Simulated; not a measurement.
# EuCl2, PBE +U with spin-orbit coupling: a self-consistent calculation at fixed positions

Program: an electronic-structure code (development build), plane waves with its own PAW datasets. The cell is a known structure type with other elements put in, at an estimated volume. It was generated, and needn't be a real material.

## Input

Lengths are in Å, energies in eV and positions fractional. Keys for the starting density, mixing and convergence are left out.

```yaml
crystal:
  lattice:
    - [0.0, 3.43501407, 3.43501407]
    - [3.43501407, 0.0, 3.43501407]
    - [3.43501407, 3.43501407, 0.0]
  atoms:
    - { symbol: Eu, position: [0.0, 0.0, 0.0] }
    - { symbol: Cl, position: [0.25, 0.25, 0.25] }
    - { symbol: Cl, position: [0.75, 0.75, 0.75] }
kpoints:
  mp_grid: { grid: [5, 5, 5], shift: [0.0, 0.0, 0.0] }
magnetization:
  noncollinear: true
  spin_orbit: true
scf:
  occupations: { method: fermi_dirac }
hamiltonian:
  pseudopotentials: { kind: paw_fr }
  xc: pbe
  hubbard:
    projectors: all-electron-ortho-atomic
    sites: [{ species: Eu, l: f, u_eff: 7.26 }]
    double_counting: amf
basis:
  ecutwfc: 420
```

## Result

- Free energy: -10946.3694 eV per cell, -3648.7898 eV per atom (its zero depends on the PAW datasets)
- Energy extrapolated to zero smearing: -10946.2867 eV per cell
- Valence electrons: 31
- k-points at the start of the run: 63 (the crystal's symmetry wasn't imposed)
- Spin: spinor wavefunctions, with every site's spin moment under 0.01 μB

Electrons near each atom are the smooth valence density's integral over a sphere (radii in Å: Eu 1.40, Cl 1.28). The spheres may overlap, only waves up to 11 Å⁻¹ are summed, and the values aren't ionic charges.

| Atom | Electrons |
|---|---|
| Eu 1 | 14.70 |
| Cl 2 | 6.27 |
| Cl 3 | 6.27 |

Eigenvalues of the Hubbard occupation matrices (spin and orbital together):

- Eu 1 4f: 0.00 0.00 0.00 0.00 0.00 0.00 0.37 0.37 1.00 1.00 1.00 1.00 1.00 1.00

Long-wave Fourier components of the smooth valence density, as the integral over the cell of the density times exp(-iG·r), in electrons:

| h k l | d, Å | Re | Im |
|---|---|---|---|
| 0 0 1 | 3.966 | 11.8 | 0.00 |
| 0 1 0 | 3.966 | 11.8 | 0.00 |
| 1 0 0 | 3.966 | 11.8 | 0.00 |
| 1 1 1 | 3.966 | 11.8 | 0.00 |
| 0 1 1 | 3.435 | 2.40 | 0.00 |
| 1 0 1 | 3.435 | 2.40 | 0.00 |
| 1 1 0 | 3.435 | 2.40 | 0.00 |
| 0 1 -1 | 2.429 | 12.7 | 0.00 |
| 1 0 -1 | 2.429 | 12.7 | 0.00 |
| 1 1 2 | 2.429 | 12.7 | 0.00 |
| 1 2 1 | 2.429 | 12.7 | 0.00 |
| 1 -1 0 | 2.429 | 12.7 | 0.00 |
| 2 1 1 | 2.429 | 12.7 | 0.00 |
| 0 1 2 | 2.071 | 6.35 | 0.00 |

A later search on this cell and these settings reached a lower state, so the state above isn't the ground state.
